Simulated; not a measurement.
# CsTa3O10Ca2H3MgK, a composed functional: a self-consistent calculation at fixed positions

Program: an electronic-structure code (development build), plane waves with its own PAW datasets. The cell is a stack of two films. It was generated, and needn't be a real material.

## Input

Lengths are in Å, energies in eV and positions fractional. Keys for the starting density, mixing and convergence are left out.

```yaml
crystal:
  lattice:
    - [4.025166, -0.00396, -0.097642]
    - [-0.00396, 4.090827, 0.027445]
    - [-0.489389, 0.137555, 19.568397]
  atoms:
    - { symbol: Cs, position: [0.972621, 0.644557, 0.325341] }
    - { symbol: Ta, position: [0.456343, 0.109499, 0.690307] }
    - { symbol: Ta, position: [0.469707, 0.123156, 0.163752] }
    - { symbol: Ta, position: [0.478977, 0.107549, 0.482625] }
    - { symbol: O, position: [0.479691, 0.573611, 0.141731] }
    - { symbol: O, position: [0.964343, 0.104019, 0.136853] }
    - { symbol: O, position: [0.479111, 0.596614, 0.51096] }
    - { symbol: O, position: [0.965152, 0.073448, 0.508467] }
    - { symbol: O, position: [0.447761, 0.12082, 0.039776] }
    - { symbol: O, position: [0.462404, 0.107958, 0.604288] }
    - { symbol: O, position: [0.517019, 0.139593, 0.241383] }
    - { symbol: O, position: [0.492964, 0.137856, 0.400815] }
    - { symbol: Ca, position: [0.952704, 0.564735, 0.07065] }
    - { symbol: Ca, position: [0.992319, 0.641119, 0.585308] }
    - { symbol: O, position: [0.456184, 0.585642, 0.687523] }
    - { symbol: O, position: [0.990375, 0.153917, 0.701898] }
    - { symbol: H, position: [0.202191, 0.935171, 0.922578] }
    - { symbol: H, position: [0.189557, 0.500316, 0.817822] }
    - { symbol: H, position: [0.718634, 0.484825, 0.922195] }
    - { symbol: Mg, position: [0.189782, 0.483261, 0.91956] }
    - { symbol: K, position: [0.725979, 0.998236, 0.819737] }
kpoints:
  mp_grid: { grid: [5, 5, 1], shift: [0.5, 0.0, 0.0] }
magnetization:
  spin_polarized: false
scf:
  occupations: { method: fermi_dirac }
  lower_state_search: "off"
hamiltonian:
  pseudopotentials: { kind: paw }
  xc: { exchange: { b88: 0.43, rpw86: 0.57 }, correlation: lda }
basis:
  ecutwfc: 420
```

## Result

- Free energy: -49068.7285 eV per cell, -2336.6061 eV per atom (its zero depends on the PAW datasets)
- Energy extrapolated to zero smearing: -49068.6560 eV per cell
- Valence electrons: 150
- k-points at the start of the run: 13
- Spin: not polarised

Electrons near each atom are the smooth valence density's integral over a sphere (radii in Å: Cs 1.40, Ta 1.40, O 0.95, Ca 1.40, H 0.66, Mg 1.40, K 1.40). The spheres may overlap, only waves up to 11 Å⁻¹ are summed, and the values aren't ionic charges.

| Atom | Electrons |
|---|---|
| Cs 1 | 6.69 |
| Ta 2 | 12.31 |
| Ta 3 | 12.96 |
| Ta 4 | 12.39 |
| O 5 | 5.82 |
| O 6 | 5.79 |
| O 7 | 5.75 |
| O 8 | 5.79 |
| O 9 | 5.50 |
| O 10 | 5.96 |
| O 11 | 6.20 |
| O 12 | 6.01 |
| Ca 13 | 8.44 |
| Ca 14 | 8.42 |
| O 15 | 5.78 |
| O 16 | 5.79 |
| H 17 | 0.68 |
| H 18 | 0.67 |
| H 19 | 0.69 |
| Mg 20 | 8.90 |
| K 21 | 7.90 |

Long-wave Fourier components of the smooth valence density, as its integral over the cell times exp(-iG·r), in electrons:

| h k l | d, Å | Re | Im |
|---|---|---|---|
| 0 0 1 | 19.549 | -11.4 | 2.73 |
| 0 0 2 | 9.775 | 6.57 | -32.1 |
| 0 0 3 | 6.516 | -14.1 | -6.53 |
| 0 0 4 | 4.887 | -7.73 | 12.7 |
| 0 1 0 | 4.090 | 15.9 | -22.1 |
| 1 0 0 | 4.021 | -24.6 | -6.60 |
| 0 1 1 | 4.015 | -16.0 | 0.26 |
| 0 1 -1 | 3.993 | -9.71 | 1.58 |
| 1 0 -1 | 3.978 | 7.89 | -6.91 |
| 0 0 5 | 3.910 | -24.8 | 3.59 |
| 1 0 1 | 3.901 | 13.7 | 2.98 |
| 0 1 2 | 3.792 | -14.9 | -1.03 |
| 1 0 -2 | 3.785 | 6.66 | -14.9 |
| 0 1 -2 | 3.755 | -3.00 | 9.31 |

This state isn't known to be the ground state.
